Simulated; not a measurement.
# B2N2, revPBE: a self-consistent calculation at fixed positions

Program: an electronic-structure code (development build), plane waves with its own PAW datasets. The cell is a slab in vacuum. It was generated, and needn't be a real material.

## Input

Lengths are in Å, energies in eV and positions fractional. Keys for the starting density, mixing and convergence are left out.

```yaml
crystal:
  lattice:
    - [2.477152, 0.0, 0.0]
    - [-0.179087, 4.34634, 0.0]
    - [0.0, 0.0, 17.94408028]
  atoms:
    - { symbol: B, position: [0.968888, 0.989773, 0.51595269] }
    - { symbol: B, position: [0.471489, 0.516128, 0.48605098] }
    - { symbol: "N", position: [0.023384, 0.412311, 0.52630618] }
    - { symbol: "N", position: [0.540799, 0.889438, 0.47369382] }
kpoints:
  mp_grid: { grid: [7, 4, 1], shift: [0.5, 0.0, 0.0] }
magnetization:
  spin_polarized: false
scf:
  occupations: { method: fermi_dirac }
  lower_state_search: "off"
hamiltonian:
  pseudopotentials: { kind: paw }
  xc: revpbe
efield:
  axis: 3
  dipole_correction: true
basis:
  ecutwfc: 420
```

## Result

- Free energy: -1083.5148 eV per cell, -270.8787 eV per atom (its zero depends on the PAW datasets)
- Energy extrapolated to zero smearing: -1083.5148 eV per cell
- Valence electrons: 16
- k-points at the start of the run: 15
- Spin: not polarised

Electrons near each atom are the smooth valence density's integral over a sphere (radii in Å: B 1.15, N 1.02). The spheres may overlap, only waves up to 11 Å⁻¹ are summed, and the values aren't ionic charges.

| Atom | Electrons |
|---|---|
| B 1 | 3.58 |
| B 2 | 3.84 |
| N 3 | 5.15 |
| N 4 | 5.25 |

Long-wave Fourier components of the smooth valence density, as its integral over the cell times exp(-iG·r), in electrons:

| h k l | d, Å | Re | Im |
|---|---|---|---|
| 0 0 1 | 17.944 | -15.6 | 0.04 |
| 0 0 2 | 8.972 | 14.4 | -0.07 |
| 0 0 3 | 5.981 | -12.5 | 0.09 |
| 0 0 4 | 4.486 | 10.4 | -0.09 |
| 0 1 0 | 4.346 | -0.37 | 0.78 |
| 0 1 1 | 4.224 | 1.20 | -1.63 |
| 0 1 -1 | 4.224 | -0.48 | 0.11 |
| 0 1 2 | 3.912 | -1.93 | 2.37 |
| 0 1 -2 | 3.912 | 1.25 | -0.95 |
| 0 0 5 | 3.589 | -8.12 | 0.08 |
| 0 1 3 | 3.516 | 2.49 | -2.93 |
| 0 1 -3 | 3.516 | -1.88 | 1.66 |
| 0 1 4 | 3.122 | -2.85 | 3.28 |
| 0 1 -4 | 3.122 | 2.32 | -2.20 |

This state isn't known to be the ground state.
